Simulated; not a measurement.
# LiBa2OsO6, r2SCAN: a self-consistent calculation at fixed positions

Program: an electronic-structure code (development build), plane waves with its own PAW datasets. The cell matches entry 1535156 of the Crystallography Open Database, at 0.971 times its volume per atom.

## Input

Lengths are in Å, energies in eV and positions fractional. Keys for the starting density, mixing and convergence are left out.

```yaml
crystal:
  lattice:
    - [0.0, 4.0128053, 4.0128053]
    - [4.0128053, 0.0, 4.0128053]
    - [4.0128053, 4.0128053, 0.0]
  atoms:
    - { symbol: Li, position: [0.5, 0.5, 0.5] }
    - { symbol: Ba, position: [0.25, 0.25, 0.25] }
    - { symbol: Ba, position: [0.75, 0.75, 0.75] }
    - { symbol: Os, position: [0.0, 0.0, 0.0] }
    - { symbol: O, position: [0.767, 0.233, 0.233] }
    - { symbol: O, position: [0.233, 0.767, 0.233] }
    - { symbol: O, position: [0.233, 0.767, 0.767] }
    - { symbol: O, position: [0.767, 0.233, 0.767] }
    - { symbol: O, position: [0.233, 0.233, 0.767] }
    - { symbol: O, position: [0.767, 0.767, 0.233] }
kpoints:
  mp_grid: { grid: [4, 4, 4], shift: [0.0, 0.0, 0.0] }
magnetization:
  spin_polarized: false
scf:
  occupations: { method: fermi_dirac, width: 0.0342 }
  lower_state_search: "off"
hamiltonian:
  pseudopotentials: { kind: paw }
  xc: r2scan
basis:
  ecutwfc: 500
```

## Result

- Free energy: -26950.0628 eV per cell, -2695.0063 eV per atom (its zero depends on the PAW datasets)
- Energy extrapolated to zero smearing: -26950.0573 eV per cell
- Valence electrons: 75
- k-points at the start of the run: 8
- Spin: not polarised

Electrons near each atom are the smooth valence density's integral over a sphere (radii in Å: Li 1.40, Ba 1.40, Os 1.40, O 0.95). The spheres may overlap, only waves up to 11 Å⁻¹ are summed, and the values aren't ionic charges.

| Atom | Electrons |
|---|---|
| Li 1 | 3.13 |
| Ba 2 | 7.40 |
| Ba 3 | 7.40 |
| Os 4 | 16.35 |
| O 5 | 5.75 |
| O 6 | 5.75 |
| O 7 | 5.75 |
| O 8 | 5.75 |
| O 9 | 5.75 |
| O 10 | 5.75 |

Long-wave Fourier components of the smooth valence density, as its integral over the cell times exp(-iG·r), in electrons:

| h k l | d, Å | Re | Im |
|---|---|---|---|
| 0 0 1 | 4.634 | 13.1 | 0.00 |
| 0 1 0 | 4.634 | 13.1 | 0.00 |
| 1 0 0 | 4.634 | 13.1 | 0.00 |
| 1 1 1 | 4.634 | 13.1 | 0.00 |
| 0 1 1 | 4.013 | 13.3 | 0.00 |
| 1 0 1 | 4.013 | 13.3 | 0.00 |
| 1 1 0 | 4.013 | 13.3 | 0.00 |
| 0 1 -1 | 2.837 | 7.90 | 0.00 |
| 1 0 -1 | 2.837 | 7.90 | 0.00 |
| 1 1 2 | 2.837 | 7.90 | 0.00 |
| 1 -1 0 | 2.837 | 7.90 | 0.00 |
| 1 2 1 | 2.837 | 7.90 | 0.00 |
| 2 1 1 | 2.837 | 7.90 | 0.00 |
| 1 1 -1 | 2.420 | 4.40 | 0.00 |

This state isn't known to be the ground state.
